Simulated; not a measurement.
# Ca2Au2Bi2, PBE: a self-consistent calculation at fixed positions

Program: an electronic-structure code (development build), plane waves with its own PAW datasets. The cell is strained, with displaced atoms. It was generated, and needn't be a real material.

## Input

Lengths are in Å, energies in eV and positions fractional. Keys for the starting density, mixing and convergence are left out.

```yaml
crystal:
  lattice:
    - [-6.532507, 3.357253, 3.244245]
    - [3.344099, 0.034948, 3.364989]
    - [3.301816, 3.351146, 0.077231]
  atoms:
    - { symbol: Ca, position: [0.990893, 0.992651, 0.969404] }
    - { symbol: Ca, position: [0.500525, 0.454293, 0.556906] }
    - { symbol: Au, position: [0.112323, 0.376795, 0.425274] }
    - { symbol: Au, position: [0.628305, 0.839516, 0.916228] }
    - { symbol: Bi, position: [0.222647, 0.713918, 0.779486] }
    - { symbol: Bi, position: [0.73467, 0.224172, 0.23363] }
kpoints:
  mp_grid: { grid: [3, 5, 5], shift: [0.0, 0.0, 0.5] }
magnetization:
  spin_polarized: false
scf:
  occupations: { method: fermi_dirac }
  lower_state_search: "off"
hamiltonian:
  pseudopotentials: { kind: paw }
  xc: pbe
basis:
  ecutwfc: 420
```

## Result

- Free energy: -54728.4090 eV per cell, -9121.4015 eV per atom (its zero depends on the PAW datasets)
- Energy extrapolated to zero smearing: -54728.4003 eV per cell
- Valence electrons: 88
- k-points at the start of the run: 38
- Spin: not polarised

Electrons near each atom are the smooth valence density's integral over a sphere (radii in Å: Ca 1.40, Au 1.40, Bi 1.40). The spheres may overlap, only waves up to 11 Å⁻¹ are summed, and the values aren't ionic charges.

| Atom | Electrons |
|---|---|
| Ca 1 | 8.74 |
| Ca 2 | 8.59 |
| Au 3 | 18.07 |
| Au 4 | 18.04 |
| Bi 5 | 13.01 |
| Bi 6 | 13.03 |

Long-wave Fourier components of the smooth valence density, as the integral over the cell of the density times exp(-iG·r), in electrons:

| h k l | d, Å | Re | Im |
|---|---|---|---|
| 1 0 0 | 7.615 | 2.20 | 1.95 |
| 1 -1 -1 | 4.023 | 1.59 | -4.70 |
| 0 1 0 | 4.011 | -2.95 | 0.35 |
| 0 0 1 | 3.999 | 2.85 | 4.38 |
| 0 1 1 | 3.896 | -1.24 | 25.7 |
| 1 -1 0 | 3.842 | -4.49 | 27.0 |
| 2 0 0 | 3.808 | -3.92 | -32.2 |
| 1 0 -1 | 3.777 | -14.8 | 24.4 |
| 1 0 1 | 3.344 | 4.41 | 7.54 |
| 1 1 0 | 3.314 | 3.28 | 4.54 |
| 2 -1 -1 | 3.293 | 5.21 | -4.28 |
| 1 1 1 | 3.094 | 2.34 | 0.64 |
| 2 -1 0 | 3.046 | -3.90 | 5.78 |
| 2 0 -1 | 2.986 | -5.69 | -2.14 |

This state isn't known to be the ground state.
